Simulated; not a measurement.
# B8Ir6Sc2, PBEsol: a self-consistent calculation at fixed positions

Program: an electronic-structure code (development build), plane waves with its own PAW datasets. The cell is disordered. It was generated, and needn't be a real material.

## Input

Lengths are in Å, energies in eV and positions fractional. Keys for the starting density, mixing and convergence are left out.

```yaml
crystal:
  lattice:
    - [5.662861, 0.888112, 0.252381]
    - [0.596847, 5.498316, 0.384967]
    - [-0.843671, 0.245114, 6.398618]
  atoms:
    - { symbol: B, position: [0.572089, 0.383539, 0.978369] }
    - { symbol: B, position: [0.763514, 0.534277, 0.428618] }
    - { symbol: B, position: [0.45078, 0.272747, 0.532129] }
    - { symbol: B, position: [0.864497, 0.31089, 0.689399] }
    - { symbol: B, position: [0.86129, 0.691388, 0.650884] }
    - { symbol: B, position: [0.159324, 0.442021, 0.649075] }
    - { symbol: Ir, position: [0.47342, 0.877976, 0.303027] }
    - { symbol: Ir, position: [0.508304, 0.609555, 0.661982] }
    - { symbol: Ir, position: [0.286202, 0.180538, 0.968847] }
    - { symbol: Ir, position: [0.198387, 0.045957, 0.606644] }
    - { symbol: Ir, position: [0.671436, 0.818433, 0.960955] }
    - { symbol: Ir, position: [0.717132, 0.199896, 0.299231] }
    - { symbol: Sc, position: [0.161445, 0.699474, 0.924473] }
    - { symbol: Sc, position: [0.056162, 0.742186, 0.345302] }
    - { symbol: B, position: [0.901285, 0.207933, 0.011843] }
    - { symbol: B, position: [0.737912, 0.038164, 0.651409] }
kpoints:
  mp_grid: { grid: [3, 4, 3], shift: [0.5, 0.5, 0.5] }
magnetization:
  spin_polarized: false
scf:
  occupations: { method: gaussian, width: 0.0985 }
hamiltonian:
  pseudopotentials: { kind: paw }
  xc: pbesol
basis:
  ecutwfc: 420
```

## Result

- Free energy: -76233.2228 eV per cell, -4764.5764 eV per atom (its zero depends on the PAW datasets)
- Energy extrapolated to zero smearing: -76233.1981 eV per cell
- Valence electrons: 148
- k-points at the start of the run: 18
- Spin: not polarised

Electrons near each atom are the smooth valence density's integral over a sphere (radii in Å: B 1.15, Ir 1.40, Sc 1.40). The spheres may overlap, only waves up to 11 Å⁻¹ are summed, and the values aren't ionic charges.

| Atom | Electrons |
|---|---|
| B 1 | 2.85 |
| B 2 | 3.09 |
| B 3 | 2.95 |
| B 4 | 2.96 |
| B 5 | 3.16 |
| B 6 | 3.05 |
| Ir 7 | 16.24 |
| Ir 8 | 16.57 |
| Ir 9 | 16.23 |
| Ir 10 | 16.31 |
| Ir 11 | 16.07 |
| Ir 12 | 16.25 |
| Sc 13 | 9.92 |
| Sc 14 | 9.88 |
| B 15 | 2.71 |
| B 16 | 2.88 |

Long-wave Fourier components of the smooth valence density, as its integral over the cell times exp(-iG·r), in electrons:

| h k l | d, Å | Re | Im |
|---|---|---|---|
| 0 0 1 | 6.393 | -1.79 | 4.62 |
| 1 0 0 | 5.504 | -21.6 | -5.43 |
| 0 1 0 | 5.312 | 20.6 | 11.9 |
| 1 1 0 | 4.479 | -4.23 | -14.0 |
| 1 0 -1 | 4.413 | -16.9 | -2.62 |
| 0 1 1 | 4.345 | -2.03 | -12.5 |
| 1 0 1 | 3.965 | 14.1 | 1.36 |
| 0 1 -1 | 3.868 | 4.87 | 11.9 |
| 1 1 1 | 3.688 | -8.55 | 8.94 |
| 1 1 -1 | 3.649 | -32.0 | 11.8 |
| 1 -1 0 | 3.389 | 0.53 | -1.97 |
| 0 0 2 | 3.197 | 3.86 | 9.26 |
| 1 -1 -1 | 3.187 | 6.79 | -23.4 |
| 1 0 -2 | 2.904 | 12.2 | -13.4 |

This state isn't known to be the ground state.
